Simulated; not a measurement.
# Pr2Si4Cr4C2, PBE: a self-consistent calculation at fixed positions

Program: an electronic-structure code (development build), plane waves with its own PAW datasets. The cell is a known structure type with other elements put in, at an estimated volume. It was generated, and needn't be a real material.

## Input

Lengths are in Å, energies in eV and positions fractional. Keys for the starting density, mixing and convergence are left out.

```yaml
crystal:
  lattice:
    - [3.98972326, 0.0, 5.25502439]
    - [0.0, 3.98972326, 0.0]
    - [3.98972326, 0.0, -5.25502439]
  atoms:
    - { symbol: Pr, position: [0.0, 0.0, 0.0], spin: 2.0 }
    - { symbol: Pr, position: [0.5, 0.0, 0.5], spin: 2.0 }
    - { symbol: Si, position: [0.362, 0.5, 0.138] }
    - { symbol: Si, position: [0.862, 0.5, 0.638] }
    - { symbol: Si, position: [0.138, 0.5, 0.362] }
    - { symbol: Si, position: [0.638, 0.5, 0.862] }
    - { symbol: Cr, position: [0.25, 0.5, 0.75], spin: 3.0 }
    - { symbol: Cr, position: [0.75, 0.5, 0.25], spin: 3.0 }
    - { symbol: Cr, position: [0.0, 0.0, 0.5], spin: 3.0 }
    - { symbol: Cr, position: [0.5, 0.0, 0.0], spin: 3.0 }
    - { symbol: C, position: [0.25, 0.0, 0.75] }
    - { symbol: C, position: [0.75, 0.0, 0.25] }
kpoints:
  mp_grid: { grid: [3, 5, 3], shift: [0.0, 0.5, 0.0] }
magnetization:
  spin_polarized: true
scf:
  occupations: { method: fermi_dirac, width: 0.1454 }
hamiltonian:
  pseudopotentials: { kind: paw }
  xc: pbe
basis:
  ecutwfc: 420
```

## Result

- Free energy: -30431.4107 eV per cell, -2535.9509 eV per atom (its zero depends on the PAW datasets)
- Energy extrapolated to zero smearing: -30430.7958 eV per cell
- Valence electrons: 106
- k-points at the start of the run: 12
- Spin: collinear
- Total spin moment of the cell: about 2.1 μB

Electrons near each atom are the smooth valence density's integral over a sphere (radii in Å: Pr 1.40, Si 1.40, Cr 1.40, C 1.06). The spheres may overlap, only waves up to 11 Å⁻¹ are summed, and the values aren't ionic charges. The spin moments are the program's own, from other spheres that don't overlap.

| Atom | Electrons | Spin moment, μB |
|---|---|---|
| Pr 1 | 10.56 | 1.74 |
| Pr 2 | 10.56 | 1.74 |
| Si 3 | 3.73 | 0.01 |
| Si 4 | 3.73 | 0.01 |
| Si 5 | 3.73 | 0.01 |
| Si 6 | 3.73 | 0.01 |
| Cr 7 | 14.08 | -0.41 |
| Cr 8 | 14.08 | -0.41 |
| Cr 9 | 14.08 | -0.38 |
| Cr 10 | 14.08 | -0.38 |
| C 11 | 3.93 | 0.04 |
| C 12 | 3.93 | 0.04 |

Long-wave Fourier components of the smooth valence density, as its integral over the cell times exp(-iG·r), in electrons:

| h k l | d, Å | Re | Im |
|---|---|---|---|
| 1 0 -1 | 5.255 | -34.3 | 0.00 |
| 0 1 0 | 3.990 | 13.7 | 0.00 |
| 1 0 1 | 3.990 | 13.7 | 0.00 |
| 0 0 2 | 3.178 | 6.36 | 0.00 |
| 1 1 -1 | 3.178 | 6.36 | 0.00 |
| 1 -1 -1 | 3.178 | 6.36 | 0.00 |
| 2 0 0 | 3.178 | 6.36 | 0.00 |
| 1 1 1 | 2.821 | -17.9 | 0.00 |
| 1 -1 1 | 2.821 | -17.9 | 0.00 |
| 2 0 -2 | 2.627 | 44.3 | 0.00 |
| 0 1 2 | 2.486 | 37.2 | 0.00 |
| 0 1 -2 | 2.486 | 37.2 | 0.00 |
| 2 1 0 | 2.486 | 37.2 | 0.00 |
| 2 -1 0 | 2.486 | 37.2 | 0.00 |

This state isn't known to be the ground state. An open f shell has many self-consistent states, and a run often ends in a higher one.
